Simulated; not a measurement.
# O6Cr2, r2SCAN: a self-consistent calculation at fixed positions

Program: an electronic-structure code (development build), plane waves with its own PAW datasets. The cell matches entry 1535017 of the Crystallography Open Database, at 1.000 times its volume per atom.

## Input

Lengths are in Å, energies in eV and positions fractional. Keys for the starting density, mixing and convergence are left out.

```yaml
crystal:
  lattice:
    - [2.3945, 4.2785, 0.0]
    - [2.3945, -4.2785, 0.0]
    - [0.0, 0.0, -5.743]
  atoms:
    - { symbol: O, position: [0.142, 0.458, 0.75], spin: 0.0 }
    - { symbol: O, position: [0.458, 0.142, 0.25], spin: 0.0 }
    - { symbol: Cr, position: [0.9, 0.1, 0.75], spin: 3.0 }
    - { symbol: Cr, position: [0.1, 0.9, 0.25], spin: 3.0 }
    - { symbol: O, position: [0.883, 0.883, 0.0], spin: 0.0 }
    - { symbol: O, position: [0.883, 0.883, 0.5], spin: 0.0 }
    - { symbol: O, position: [0.658, 0.208, 0.75], spin: 0.0 }
    - { symbol: O, position: [0.208, 0.658, 0.25], spin: 0.0 }
kpoints:
  mp_grid: { grid: [4, 4, 3], shift: [0.5, 0.5, 0.0] }
magnetization:
  spin_polarized: true
scf:
  occupations: { method: gaussian, width: 0.1085 }
hamiltonian:
  pseudopotentials: { kind: paw }
  xc: r2scan
basis:
  ecutwfc: 500
```

## Result

- Free energy: -10171.3781 eV per cell, -1271.4223 eV per atom (its zero depends on the PAW datasets)
- Energy extrapolated to zero smearing: -10171.3781 eV per cell
- Valence electrons: 64
- k-points at the start of the run: 12
- Spin: collinear, with every site's spin moment under 0.01 μB

Electrons near each atom are the smooth valence density's integral over a sphere (radii in Å: O 0.95, Cr 1.40). The spheres may overlap, only waves up to 11 Å⁻¹ are summed, and the values aren't ionic charges.

| Atom | Electrons |
|---|---|
| O 1 | 5.78 |
| O 2 | 5.78 |
| Cr 3 | 17.02 |
| Cr 4 | 17.02 |
| O 5 | 5.76 |
| O 6 | 5.76 |
| O 7 | 5.76 |
| O 8 | 5.76 |

Long-wave Fourier components of the smooth valence density, as its integral over the cell times exp(-iG·r), in electrons:

| h k l | d, Å | Re | Im |
|---|---|---|---|
| 1 -1 0 | 4.279 | 3.12 | 0.00 |
| 0 1 0 | 4.179 | 21.9 | 0.95 |
| 1 0 0 | 4.179 | 21.9 | 0.95 |
| 1 -1 1 | 3.431 | -24.5 | 0.00 |
| 1 -1 -1 | 3.431 | 24.5 | 0.00 |
| 0 1 1 | 3.379 | 17.6 | -3.73 |
| 0 1 -1 | 3.379 | -17.6 | 3.73 |
| 1 0 1 | 3.379 | -17.6 | 3.73 |
| 1 0 -1 | 3.379 | 17.6 | -3.73 |
| 0 0 2 | 2.872 | -26.2 | 0.00 |
| 1 -2 0 | 2.451 | 5.96 | -13.5 |
| 2 -1 0 | 2.451 | 5.96 | 13.5 |
| 1 1 0 | 2.394 | 15.2 | 17.2 |
| 1 -1 2 | 2.384 | 12.8 | 0.00 |

This state isn't known to be the ground state.
